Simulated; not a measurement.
# OF2N2H4, r2SCAN: a self-consistent calculation at fixed positions

Program: an electronic-structure code (development build), plane waves with its own PAW datasets. The cell is a known structure type with other elements put in, at an estimated volume. It was generated, and needn't be a real material.

## Input

Lengths are in Å, energies in eV and positions fractional. Keys for the starting density, mixing and convergence are left out.

```yaml
crystal:
  lattice:
    - [0.0, 3.07075, 0.0]
    - [5.053639, -1.535375, 0.0]
    - [1.290371, 0.0, -4.586663]
  atoms:
    - { symbol: O, position: [0.0, 0.0, 0.0] }
    - { symbol: F, position: [0.8812, 0.7624, 0.7537] }
    - { symbol: F, position: [0.1188, 0.2376, 0.2463] }
    - { symbol: "N", position: [0.6067, 0.2134, 0.7706] }
    - { symbol: "N", position: [0.3933, 0.7866, 0.2294] }
    - { symbol: H, position: [0.61, 0.22, 0.566] }
    - { symbol: H, position: [0.39, 0.78, 0.434] }
    - { symbol: H, position: [0.701, 0.402, 0.7762] }
    - { symbol: H, position: [0.299, 0.598, 0.2238] }
kpoints:
  mp_grid: { grid: [6, 4, 4], shift: [0.0, 0.0, 0.0] }
magnetization:
  spin_polarized: false
scf:
  occupations: { method: tetrahedron }
  lower_state_search: "off"
hamiltonian:
  pseudopotentials: { kind: paw }
  xc: r2scan
basis:
  ecutwfc: 500
```

## Result

- Free energy: -3009.2976 eV per cell, -334.3664 eV per atom (its zero depends on the PAW datasets)
- Valence electrons: 34
- k-points at the start of the run: 52
- Spin: not polarised

Electrons near each atom are the smooth valence density's integral over a sphere (radii in Å: O 0.95, F 0.96, N 1.02, H 0.66). The spheres may overlap, only waves up to 11 Å⁻¹ are summed, and the values aren't ionic charges.

| Atom | Electrons |
|---|---|
| O 1 | 5.06 |
| F 2 | 6.55 |
| F 3 | 6.55 |
| N 4 | 5.08 |
| N 5 | 5.08 |
| H 6 | 1.05 |
| H 7 | 1.05 |
| H 8 | 1.07 |
| H 9 | 1.07 |

Long-wave Fourier components of the smooth valence density, as its integral over the cell times exp(-iG·r), in electrons:

| h k l | d, Å | Re | Im |
|---|---|---|---|
| 0 1 0 | 4.865 | 7.19 | 0.00 |
| 0 0 1 | 4.587 | 5.37 | 0.00 |
| 0 1 1 | 3.907 | 1.26 | 0.00 |
| 0 1 -1 | 2.961 | 7.16 | 0.00 |
| 1 0 0 | 2.928 | 5.52 | 0.00 |
| 1 -1 0 | 2.928 | 5.52 | 0.00 |
| 1 0 1 | 2.565 | -7.63 | 0.00 |
| 1 -1 -1 | 2.565 | -7.63 | 0.00 |
| 0 2 1 | 2.440 | 3.66 | 0.00 |
| 0 2 0 | 2.432 | -11.4 | 0.00 |
| 1 0 -1 | 2.382 | 14.2 | 0.00 |
| 1 -1 1 | 2.382 | 14.2 | 0.00 |
| 0 1 2 | 2.332 | 2.62 | 0.00 |
| 0 0 2 | 2.293 | -10.9 | 0.00 |

This state isn't known to be the ground state.
